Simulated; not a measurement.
# Ba4O12Mn2W2, PBE +U: a self-consistent calculation at fixed positions

Program: an electronic-structure code (development build), plane waves with its own PAW datasets. The cell matches entry 1528638 of the Crystallography Open Database, at 1.045 times its volume per atom.

## Input

Lengths are in Å, energies in eV and positions fractional. Keys for the starting density, mixing and convergence are left out.

```yaml
crystal:
  lattice:
    - [4.15737936, 4.15737936, 8.31475871]
    - [-4.15737936, 4.15737936, 0.0]
    - [4.15737936, 4.15737936, 0.0]
  atoms:
    - { symbol: Ba, position: [0.25, 0.0, 0.25], spin: 0.0 }
    - { symbol: Ba, position: [0.75, 0.5, 0.25], spin: 0.0 }
    - { symbol: Ba, position: [0.25, 0.5, 0.75], spin: 0.0 }
    - { symbol: Ba, position: [0.75, 0.0, 0.75], spin: 0.0 }
    - { symbol: O, position: [0.0, 0.75, 0.25], spin: 0.0 }
    - { symbol: O, position: [0.5, 0.25, 0.25], spin: 0.0 }
    - { symbol: O, position: [0.0, 0.25, 0.25], spin: 0.0 }
    - { symbol: O, position: [0.5, 0.75, 0.25], spin: 0.0 }
    - { symbol: O, position: [0.0, 0.25, 0.75], spin: 0.0 }
    - { symbol: O, position: [0.5, 0.75, 0.75], spin: 0.0 }
    - { symbol: O, position: [0.0, 0.75, 0.75], spin: 0.0 }
    - { symbol: O, position: [0.5, 0.25, 0.75], spin: 0.0 }
    - { symbol: O, position: [0.25, 0.0, 0.75], spin: 0.0 }
    - { symbol: O, position: [0.75, 0.5, 0.75], spin: 0.0 }
    - { symbol: O, position: [0.25, 0.5, 0.25], spin: 0.0 }
    - { symbol: O, position: [0.75, 0.0, 0.25], spin: 0.0 }
    - { symbol: Mn, position: [0.0, 0.0, 0.0], spin: 4.5 }
    - { symbol: Mn, position: [0.5, 0.5, 0.0], spin: -4.5 }
    - { symbol: W, position: [0.0, 0.5, 0.5], spin: 1.0 }
    - { symbol: W, position: [0.5, 0.0, 0.5], spin: -1.0 }
kpoints:
  mp_grid: { grid: [2, 3, 4], shift: [0.0, 0.5, 0.0] }
magnetization:
  spin_polarized: true
scf:
  occupations: { method: cold, width: 0.0374 }
hamiltonian:
  pseudopotentials: { kind: paw }
  xc: pbe
  hubbard:
    projectors: all-electron-ortho-atomic
    sites:
      - { species: Mn, l: d, u_eff: 4.18 }
      - { species: W, l: d, u_eff: 1.27 }
basis:
  ecutwfc: 420
```

## Result

- Free energy: -59186.3443 eV per cell, -2959.3172 eV per atom (its zero depends on the PAW datasets)
- Energy extrapolated to zero smearing: -59186.3443 eV per cell
- Valence electrons: 170
- k-points at the start of the run: 10
- Spin: collinear
- Total spin moment of the cell: about 0.0 μB

Electrons near each atom are the smooth valence density's integral over a sphere (radii in Å: Ba 1.40, O 0.95, Mn 1.40, W 1.40). The spheres may overlap, only waves up to 11 Å⁻¹ are summed, and the values aren't ionic charges. The spin moments are the program's own, from other spheres that don't overlap.

| Atom | Electrons | Spin moment, μB |
|---|---|---|
| Ba 1 | 7.37 | 0.00 |
| Ba 2 | 7.37 | 0.00 |
| Ba 3 | 7.37 | 0.00 |
| Ba 4 | 7.37 | 0.00 |
| O 5 | 5.65 | 0.01 |
| O 6 | 5.65 | -0.01 |
| O 7 | 5.65 | 0.01 |
| O 8 | 5.65 | -0.01 |
| O 9 | 5.65 | 0.01 |
| O 10 | 5.65 | -0.01 |
| O 11 | 5.65 | 0.01 |
| O 12 | 5.65 | -0.01 |
| O 13 | 5.65 | 0.01 |
| O 14 | 5.65 | -0.01 |
| O 15 | 5.65 | -0.01 |
| O 16 | 5.65 | 0.01 |
| Mn 17 | 14.54 | 4.06 |
| Mn 18 | 14.54 | -4.06 |
| W 19 | 12.39 | 0.04 |
| W 20 | 12.39 | -0.04 |

Long-wave Fourier components of the smooth valence density, as the integral over the cell of the density times exp(-iG·r), in electrons:

| h k l | d, Å | Re | Im |
|---|---|---|---|
| 0 0 1 | 4.801 | 4.63 | 0.00 |
| 1 1 0 | 4.801 | 4.63 | 0.00 |
| 1 -1 0 | 4.801 | 4.63 | 0.00 |
| 2 0 1 | 4.801 | 4.63 | 0.00 |
| 1 1 1 | 4.157 | 42.0 | 0.00 |
| 1 -1 1 | 4.157 | 42.0 | 0.00 |
| 2 0 0 | 4.157 | 42.0 | 0.00 |
| 0 2 0 | 2.940 | 29.6 | 0.00 |
| 2 0 2 | 2.940 | 29.6 | 0.00 |
| 1 1 -1 | 2.940 | 29.6 | 0.00 |
| 1 -1 -1 | 2.940 | 29.6 | 0.00 |
| 3 1 1 | 2.940 | 29.6 | 0.00 |
| 3 -1 1 | 2.940 | 29.6 | 0.00 |
| 0 2 1 | 2.507 | 7.12 | 0.00 |

This state isn't known to be the ground state.
